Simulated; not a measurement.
# H4Cl12, a composed functional: a self-consistent calculation at fixed positions

Program: an electronic-structure code (development build), plane waves with its own PAW datasets. The cell is a known structure type with other elements put in, at an estimated volume. It was generated, and needn't be a real material.

## Input

Lengths are in Å, energies in eV and positions fractional. Keys for the starting density, mixing and convergence are left out.

```yaml
crystal:
  lattice:
    - [6.138269, 0.0, 0.0]
    - [0.0, 10.634021, 0.0]
    - [0.0, 0.0, 5.648107]
  atoms:
    - { symbol: H, position: [0.2539, 0.25, 0.0135] }
    - { symbol: H, position: [0.7461, 0.75, 0.5135] }
    - { symbol: H, position: [0.2539, 0.25, 0.4865] }
    - { symbol: H, position: [0.7461, 0.75, 0.9865] }
    - { symbol: Cl, position: [0.4082, 0.40454, 0.75] }
    - { symbol: Cl, position: [0.5918, 0.59546, 0.25] }
    - { symbol: Cl, position: [0.4082, 0.09546, 0.75] }
    - { symbol: Cl, position: [0.5918, 0.90454, 0.25] }
    - { symbol: Cl, position: [0.0931, 0.4104, 0.25] }
    - { symbol: Cl, position: [0.9069, 0.5896, 0.75] }
    - { symbol: Cl, position: [0.0931, 0.0896, 0.25] }
    - { symbol: Cl, position: [0.9069, 0.9104, 0.75] }
    - { symbol: Cl, position: [0.5727, 0.25, 0.25] }
    - { symbol: Cl, position: [0.4273, 0.75, 0.75] }
    - { symbol: Cl, position: [0.9427, 0.25, 0.75] }
    - { symbol: Cl, position: [0.0573, 0.75, 0.25] }
kpoints:
  mp_grid: { grid: [3, 2, 3], shift: [0.0, 0.5, 0.5] }
magnetization:
  spin_polarized: false
scf:
  occupations: { method: gaussian, width: 0.0581 }
  lower_state_search: "off"
hamiltonian:
  pseudopotentials: { kind: paw }
  xc:
    exchange: { pbe: { weight: 1.0, kappa: 1.157, mu: 0.188 } }
    correlation: lyp
basis:
  ecutwfc: 420
```

## Result

- Free energy: -12957.4886 eV per cell, -809.8430 eV per atom (its zero depends on the PAW datasets)
- Energy extrapolated to zero smearing: -12957.4537 eV per cell
- Valence electrons: 88
- k-points at the start of the run: 4
- Spin: not polarised

Electrons near each atom are the smooth valence density's integral over a sphere (radii in Å: H 0.66, Cl 1.28). The spheres may overlap, only waves up to 11 Å⁻¹ are summed, and the values aren't ionic charges.

| Atom | Electrons |
|---|---|
| H 1 | 0.33 |
| H 2 | 0.33 |
| H 3 | 0.33 |
| H 4 | 0.33 |
| Cl 5 | 5.88 |
| Cl 6 | 5.88 |
| Cl 7 | 5.88 |
| Cl 8 | 5.88 |
| Cl 9 | 5.89 |
| Cl 10 | 5.89 |
| Cl 11 | 5.89 |
| Cl 12 | 5.89 |
| Cl 13 | 5.89 |
| Cl 14 | 5.89 |
| Cl 15 | 5.88 |
| Cl 16 | 5.88 |

Long-wave Fourier components of the smooth valence density, as its integral over the cell times exp(-iG·r), in electrons:

| h k l | d, Å | Re | Im |
|---|---|---|---|
| 1 0 0 | 6.138 | 0.27 | 0.00 |
| 0 2 0 | 5.317 | -7.47 | 0.00 |
| 1 1 0 | 5.316 | -7.45 | 0.00 |
| 1 -1 0 | 5.316 | 7.45 | 0.00 |
| 0 1 1 | 4.988 | 0.40 | 0.00 |
| 0 1 -1 | 4.988 | -0.40 | 0.00 |
| 1 0 1 | 4.156 | 0.50 | 0.00 |
| 1 0 -1 | 4.156 | -0.50 | 0.00 |
| 1 2 0 | 4.019 | 0.73 | 0.00 |
| 1 -2 0 | 4.019 | 0.73 | 0.00 |
| 1 1 1 | 3.871 | -0.02 | 0.00 |
| 1 1 -1 | 3.871 | 0.02 | 0.00 |
| 1 -1 1 | 3.871 | 0.02 | 0.00 |
| 1 -1 -1 | 3.871 | -0.02 | 0.00 |

This state isn't known to be the ground state.
